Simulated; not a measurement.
# COH2, PBE: a self-consistent calculation at fixed positions

Program: an electronic-structure code (development build), plane waves with its own PAW datasets. The system is an isolated atom, molecule or cluster in a periodic box.

## Input

Lengths are in Å, energies in eV and positions fractional. Keys for the starting density, mixing and convergence are left out.

```yaml
crystal:
  lattice:
    - [8.472321, 0.0, 0.0]
    - [0.0, 10.342254, 0.0]
    - [0.0, 0.0, 9.497276]
  atoms:
    - { symbol: C, position: [0.542611361, 0.537902638, 0.546165305], spin: 2.0 }
    - { symbol: O, position: [0.494210685, 0.471948937, 0.428592149] }
    - { symbol: H, position: [0.457388639, 0.611924233, 0.571407851] }
    - { symbol: H, position: [0.540482361, 0.388075767, 0.429394096] }
kpoints:
  mp_grid: { grid: [1, 1, 1], shift: [0.0, 0.0, 0.0] }
magnetization:
  spin_polarized: true
scf:
  occupations: { method: fermi_dirac }
hamiltonian:
  pseudopotentials: { kind: paw }
  xc: pbe
basis:
  ecutwfc: 420
```

## Result

- Free energy: -846.2295 eV per cell, -211.5574 eV per atom (its zero depends on the PAW datasets)
- Energy extrapolated to zero smearing: -846.2294 eV per cell
- Valence electrons: 12
- k-points at the start of the run: 1
- Spin: collinear
- Total spin moment of the cell: about 0.0 μB

Electrons near each atom are the smooth valence density's integral over a sphere (radii in Å: C 1.06, O 0.95, H 0.66). The spheres may overlap, only waves up to 11 Å⁻¹ are summed, and the values aren't ionic charges. The spin moments are the program's own, from other spheres that don't overlap.

| Atom | Electrons | Spin moment, μB |
|---|---|---|
| C 1 | 4.13 | 0.01 |
| O 2 | 5.96 | -0.01 |
| H 3 | 0.90 | -0.01 |
| H 4 | 1.08 | 0.00 |

Long-wave Fourier components of the smooth valence density, as its integral over the cell times exp(-iG·r), in electrons:

| h k l | d, Å | Re | Im |
|---|---|---|---|
| 0 1 0 | 10.342 | -11.0 | -0.03 |
| 0 0 1 | 9.497 | -10.5 | -1.33 |
| 1 0 0 | 8.472 | -11.0 | 0.83 |
| 0 1 1 | 6.995 | 8.51 | 1.34 |
| 0 1 -1 | 6.995 | 10.7 | -1.34 |
| 1 1 0 | 6.554 | 10.1 | -0.69 |
| 1 -1 0 | 6.554 | 10.2 | -0.88 |
| 1 0 1 | 6.322 | 9.31 | 0.66 |
| 1 0 -1 | 6.322 | 9.99 | -2.11 |
| 1 1 1 | 5.394 | -7.48 | -0.79 |
| 1 1 -1 | 5.394 | -10.2 | 2.04 |
| 1 -1 1 | 5.394 | -9.57 | -0.60 |
| 1 -1 -1 | 5.394 | -8.21 | 2.10 |
| 0 2 0 | 5.171 | 8.49 | 0.25 |

This state isn't known to be the ground state.
